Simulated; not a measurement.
# Ca2Ti2O5, PBE +U: a self-consistent calculation at fixed positions

Program: an electronic-structure code (development build), plane waves with its own PAW datasets. The cell is a crystal's, with a point defect. It was generated, and needn't be a real material.

## Input

Lengths are in Å, energies in eV and positions fractional. Keys for the starting density, mixing and convergence are left out.

```yaml
crystal:
  lattice:
    - [-0.239334, 5.664326, -0.010871]
    - [5.457369, -0.239334, 0.073077]
    - [2.557299, 2.72019, -3.999971]
  atoms:
    - { symbol: Ca, position: [0.782336, 0.272874, 0.465386] }
    - { symbol: Ca, position: [0.246396, 0.751506, 0.490817] }
    - { symbol: Ti, position: [0.030342, 0.01145, 0.978357], spin: 1.0 }
    - { symbol: Ti, position: [0.485886, 0.519168, 0.001323], spin: -1.0 }
    - { symbol: O, position: [0.241682, 0.233897, 0.504223] }
    - { symbol: O, position: [0.737654, 0.737722, 0.49927] }
    - { symbol: O, position: [0.773859, 0.273925, 0.952942] }
    - { symbol: O, position: [0.242496, 0.263196, 0.002419] }
    - { symbol: O, position: [0.286738, 0.790102, 0.992334] }
kpoints:
  mp_grid: { grid: [4, 4, 5], shift: [0.5, 0.0, 0.0] }
magnetization:
  spin_polarized: true
scf:
  occupations: { method: fermi_dirac }
  lower_state_search: "off"
hamiltonian:
  pseudopotentials: { kind: paw }
  xc: pbe
  hubbard:
    projectors: all-electron-ortho-atomic
    sites:
      - { l: d, u: 5.37, j: 0.62, site: 2 }
      - { l: d, u: 5.37, j: 0.62, site: 3 }
total_charge: 1
basis:
  ecutwfc: 420
```

## Result

- Free energy: -11484.2779 eV per cell, -1276.0309 eV per atom (its zero depends on the PAW datasets)
- Energy extrapolated to zero smearing: -11484.2708 eV per cell
- Valence electrons: 73
- k-points at the start of the run: 40
- Spin: collinear
- Total spin moment of the cell: about -0.9 μB

Electrons near each atom are the smooth valence density's integral over a sphere (radii in Å: Ca 1.40, Ti 1.40, O 0.95). The spheres may overlap, only waves up to 11 Å⁻¹ are summed, and the values aren't ionic charges. The spin moments are the program's own, from other spheres that don't overlap.

| Atom | Electrons | Spin moment, μB |
|---|---|---|
| Ca 1 | 8.28 | -0.01 |
| Ca 2 | 8.29 | -0.01 |
| Ti 3 | 11.45 | -0.12 |
| Ti 4 | 11.33 | -0.31 |
| O 5 | 5.69 | 0.01 |
| O 6 | 5.63 | 0.01 |
| O 7 | 5.59 | 0.00 |
| O 8 | 5.76 | 0.03 |
| O 9 | 5.71 | 0.01 |

Long-wave Fourier components of the smooth valence density, as its integral over the cell times exp(-iG·r), in electrons:

| h k l | d, Å | Re | Im |
|---|---|---|---|
| 1 0 1 | 4.630 | -1.80 | -6.63 |
| 1 0 0 | 4.621 | 1.19 | -7.98 |
| 0 1 0 | 4.565 | -0.76 | -5.08 |
| 0 1 1 | 4.456 | 1.26 | -3.84 |
| 1 -1 0 | 4.098 | 8.31 | 1.28 |
| 0 0 1 | 4.030 | 8.42 | 1.02 |
| 1 1 1 | 3.761 | 18.1 | -1.47 |
| 1 -1 1 | 2.904 | 11.3 | 2.08 |
| 1 -1 -1 | 2.844 | 10.7 | 0.32 |
| 2 0 1 | 2.824 | 19.6 | 1.50 |
| 1 1 0 | 2.772 | 18.3 | -8.16 |
| 1 1 2 | 2.727 | 18.6 | -0.38 |
| 0 2 1 | 2.720 | 19.3 | 2.21 |
| 2 -1 1 | 2.485 | 3.19 | -6.54 |

This state isn't known to be the ground state.
